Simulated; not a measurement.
# O4Na2Mn2, r2SCAN: a self-consistent calculation at fixed positions

Program: an electronic-structure code (development build), plane waves with its own PAW datasets. The cell matches entry 1527918 of the Crystallography Open Database, at 0.979 times its volume per atom.

## Input

Lengths are in Å, energies in eV and positions fractional. Keys for the starting density, mixing and convergence are left out.

```yaml
crystal:
  lattice:
    - [5.0249458, 1.42002322, -5.27815679]
    - [2.79536039, -1.42002322, 0.0]
    - [0.56577499, 1.42002322, 5.27815679]
  atoms:
    - { symbol: O, position: [0.2415, 0.278, 0.0365] }
    - { symbol: O, position: [0.7415, 0.278, 0.5365] }
    - { symbol: O, position: [0.2585, 0.722, 0.4635] }
    - { symbol: O, position: [0.7585, 0.722, 0.9635] }
    - { symbol: Na, position: [0.0, 0.5, 0.5] }
    - { symbol: Na, position: [0.5, 0.5, 0.0] }
    - { symbol: Mn, position: [0.0, 0.0, 0.0], spin: 4.5 }
    - { symbol: Mn, position: [0.5, 0.0, 0.5], spin: -4.5 }
kpoints:
  mp_grid: { grid: [4, 7, 4], shift: [0.0, 0.0, 0.5] }
magnetization:
  spin_polarized: true
scf:
  occupations: { method: fermi_dirac }
hamiltonian:
  pseudopotentials: { kind: paw }
  xc: r2scan
basis:
  ecutwfc: 500
```

## Result

- Free energy: -13065.6005 eV per cell, -1633.2001 eV per atom (its zero depends on the PAW datasets)
- Energy extrapolated to zero smearing: -13065.6002 eV per cell
- Valence electrons: 72
- k-points at the start of the run: 56
- Spin: collinear
- Total spin moment of the cell: about 0.0 μB

Electrons near each atom are the smooth valence density's integral over a sphere (radii in Å: O 0.95, Na 1.40, Mn 1.40). The spheres may overlap, only waves up to 11 Å⁻¹ are summed, and the values aren't ionic charges. The spin moments are the program's own, from other spheres that don't overlap.

| Atom | Electrons | Spin moment, μB |
|---|---|---|
| O 1 | 5.75 | 0.06 |
| O 2 | 5.75 | -0.06 |
| O 3 | 5.75 | -0.06 |
| O 4 | 5.75 | 0.06 |
| Na 5 | 8.58 | 0.00 |
| Na 6 | 8.58 | 0.00 |
| Mn 7 | 14.97 | 3.27 |
| Mn 8 | 14.97 | -3.27 |

Long-wave Fourier components of the smooth valence density, as its integral over the cell times exp(-iG·r), in electrons:

| h k l | d, Å | Re | Im |
|---|---|---|---|
| 1 0 -1 | 5.278 | 16.2 | 0.00 |
| 2 1 0 | 2.779 | 7.79 | 0.00 |
| 2 0 -2 | 2.639 | 17.5 | 0.00 |
| 1 1 1 | 2.575 | 15.8 | 0.00 |
| 1 0 1 | 2.487 | 3.13 | 0.00 |
| 0 1 0 | 2.487 | 3.13 | 0.00 |
| 2 0 0 | 2.433 | 14.7 | 0.00 |
| 1 1 -1 | 2.433 | 14.7 | 0.00 |
| 3 1 -1 | 2.358 | 43.8 | 0.00 |
| 0 0 2 | 2.103 | 38.6 | 0.00 |
| 1 -1 -1 | 2.103 | 38.6 | 0.00 |
| 0 1 2 | 2.025 | -2.79 | 0.00 |
| 3 0 -1 | 2.008 | -0.21 | 0.00 |
| 2 1 -2 | 2.008 | -0.23 | 0.00 |

This state isn't known to be the ground state.
